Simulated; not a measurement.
# Rb2Re2F8, a composed functional: a self-consistent calculation at fixed positions

Program: an electronic-structure code (development build), plane waves with its own PAW datasets. The cell is a known structure type with other elements put in, at an estimated volume. It was generated, and needn't be a real material.

## Input

Lengths are in Å, energies in eV and positions fractional. Keys for the starting density, mixing and convergence are left out.

```yaml
crystal:
  lattice:
    - [0.0, 6.00817471, 0.0]
    - [6.00817471, 0.0, 0.0]
    - [3.00408785, 3.00408785, -6.72106799]
  atoms:
    - { symbol: Rb, position: [0.125, 0.375, 0.25] }
    - { symbol: Rb, position: [0.875, 0.625, 0.75] }
    - { symbol: Re, position: [0.375, 0.125, 0.75] }
    - { symbol: Re, position: [0.625, 0.875, 0.25] }
    - { symbol: F, position: [0.4143, 0.2689, 0.9052] }
    - { symbol: F, position: [0.7689, 0.6805, 0.4052] }
    - { symbol: F, position: [0.1805, 0.8259, 0.9052] }
    - { symbol: F, position: [0.3259, 0.9143, 0.4052] }
    - { symbol: F, position: [0.5857, 0.7311, 0.0948] }
    - { symbol: F, position: [0.2311, 0.3195, 0.5948] }
    - { symbol: F, position: [0.8195, 0.1741, 0.0948] }
    - { symbol: F, position: [0.6741, 0.0857, 0.5948] }
kpoints:
  mp_grid: { grid: [4, 4, 3], shift: [0.5, 0.5, 0.5] }
magnetization:
  spin_polarized: false
scf:
  occupations: { method: fermi_dirac }
  lower_state_search: "off"
hamiltonian:
  pseudopotentials: { kind: paw }
  xc: { exchange: { rpbe: 0.31, b88: 0.69 }, correlation: lda }
basis:
  ecutwfc: 420
```

## Result

- Free energy: -35163.3391 eV per cell, -2930.2783 eV per atom (its zero depends on the PAW datasets)
- Energy extrapolated to zero smearing: -35163.2983 eV per cell
- Valence electrons: 104
- k-points at the start of the run: 24
- Spin: not polarised

Electrons near each atom are the smooth valence density's integral over a sphere (radii in Å: Rb 1.40, Re 1.40, F 0.96). The spheres may overlap, only waves up to 11 Å⁻¹ are summed, and the values aren't ionic charges.

| Atom | Electrons |
|---|---|
| Rb 1 | 7.45 |
| Rb 2 | 7.45 |
| Re 3 | 14.80 |
| Re 4 | 14.80 |
| F 5 | 6.81 |
| F 6 | 6.81 |
| F 7 | 6.81 |
| F 8 | 6.81 |
| F 9 | 6.81 |
| F 10 | 6.81 |
| F 11 | 6.81 |
| F 12 | 6.81 |

Long-wave Fourier components of the smooth valence density, as its integral over the cell times exp(-iG·r), in electrons:

| h k l | d, Å | Re | Im |
|---|---|---|---|
| 0 1 0 | 5.485 | 17.7 | 0.00 |
| 0 1 1 | 5.485 | 17.7 | 0.00 |
| 1 0 0 | 5.485 | -17.7 | 0.00 |
| 1 0 1 | 5.485 | 17.7 | 0.00 |
| 0 1 2 | 3.592 | -17.5 | 0.00 |
| 0 1 -1 | 3.592 | -17.5 | 0.00 |
| 1 0 2 | 3.592 | 17.5 | 0.00 |
| 1 0 -1 | 3.592 | -17.5 | 0.00 |
| 1 1 0 | 3.591 | -32.9 | 0.00 |
| 1 -1 1 | 3.591 | 32.9 | 0.00 |
| 1 -1 -1 | 3.591 | -32.9 | 0.00 |
| 1 1 2 | 3.591 | 32.9 | 0.00 |
| 0 0 2 | 3.361 | -10.6 | 0.00 |
| 0 2 1 | 3.004 | 6.60 | 0.00 |

This state isn't known to be the ground state.
